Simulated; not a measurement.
# SnTiPt, HSE06: a self-consistent calculation at fixed positions

Program: an electronic-structure code (development build), plane waves with its own PAW datasets. The cell is strained, with displaced atoms. It was generated, and needn't be a real material.

## Input

Lengths are in Å, energies in eV and positions fractional. Keys for the starting density, mixing and convergence are left out.

```yaml
crystal:
  lattice:
    - [-0.001729, 3.094863, 3.081661]
    - [3.177976, -0.054217, 3.13415]
    - [3.108176, 3.077552, 0.015582]
  atoms:
    - { symbol: Sn, position: [0.501852, 0.547135, 0.44476] }
    - { symbol: Ti, position: [0.039369, 0.995166, 0.995207], spin: 1.0 }
    - { symbol: Pt, position: [0.299799, 0.271754, 0.168509] }
kpoints:
  mp_grid: { grid: [3, 3, 3], shift: [0, 0, 0] }
magnetization:
  spin_polarized: true
scf:
  occupations: { method: fermi_dirac, width: 0.0615 }
hamiltonian:
  pseudopotentials: { kind: paw }
  xc: hse06
basis:
  ecutwfc: 420
```

## Result

The hybrid ran on the mesh above. Its free energy and density were then corrected to a 5×5×5 mesh, by adding the change that a PBE run showed between the two meshes.

- Free energy: -21055.0524 eV per cell, -7018.3508 eV per atom (its zero depends on the PAW datasets)
- Valence electrons: 44
- k-points at the start of the run: 14
- Spin: collinear, with every site's spin moment under 0.01 μB

Electrons near each atom are the smooth valence density's integral over a sphere (radii in Å: Sn 1.40, Ti 1.40, Pt 1.40). The spheres may overlap, only waves up to 11 Å⁻¹ are summed, and the values aren't ionic charges.

| Atom | Electrons |
|---|---|
| Sn 1 | 12.46 |
| Ti 2 | 10.74 |
| Pt 3 | 17.29 |

Long-wave Fourier components of the smooth valence density, as the integral over the cell of the density times exp(-iG·r), in electrons:

| h k l | d, Å | Re | Im |
|---|---|---|---|
| 0 1 0 | 3.669 | -2.57 | -9.60 |
| 1 0 0 | 3.588 | -5.34 | -13.9 |
| 1 1 1 | 3.586 | -2.15 | 10.6 |
| 0 0 1 | 3.562 | 5.56 | -13.9 |
| 0 1 1 | 3.143 | 5.35 | -3.29 |
| 1 0 1 | 3.113 | 4.10 | -1.08 |
| 1 1 0 | 3.099 | 5.09 | 0.75 |
| 1 -1 0 | 2.237 | 18.4 | -1.13 |
| 1 2 1 | 2.231 | 18.6 | -2.91 |
| 0 1 -1 | 2.209 | 16.0 | -8.01 |
| 1 1 2 | 2.187 | 16.8 | 5.33 |
| 2 1 1 | 2.184 | 17.7 | -3.85 |
| 1 0 -1 | 2.183 | 15.5 | -8.86 |
| 0 2 1 | 1.917 | -1.71 | 7.18 |

This state isn't known to be the ground state.
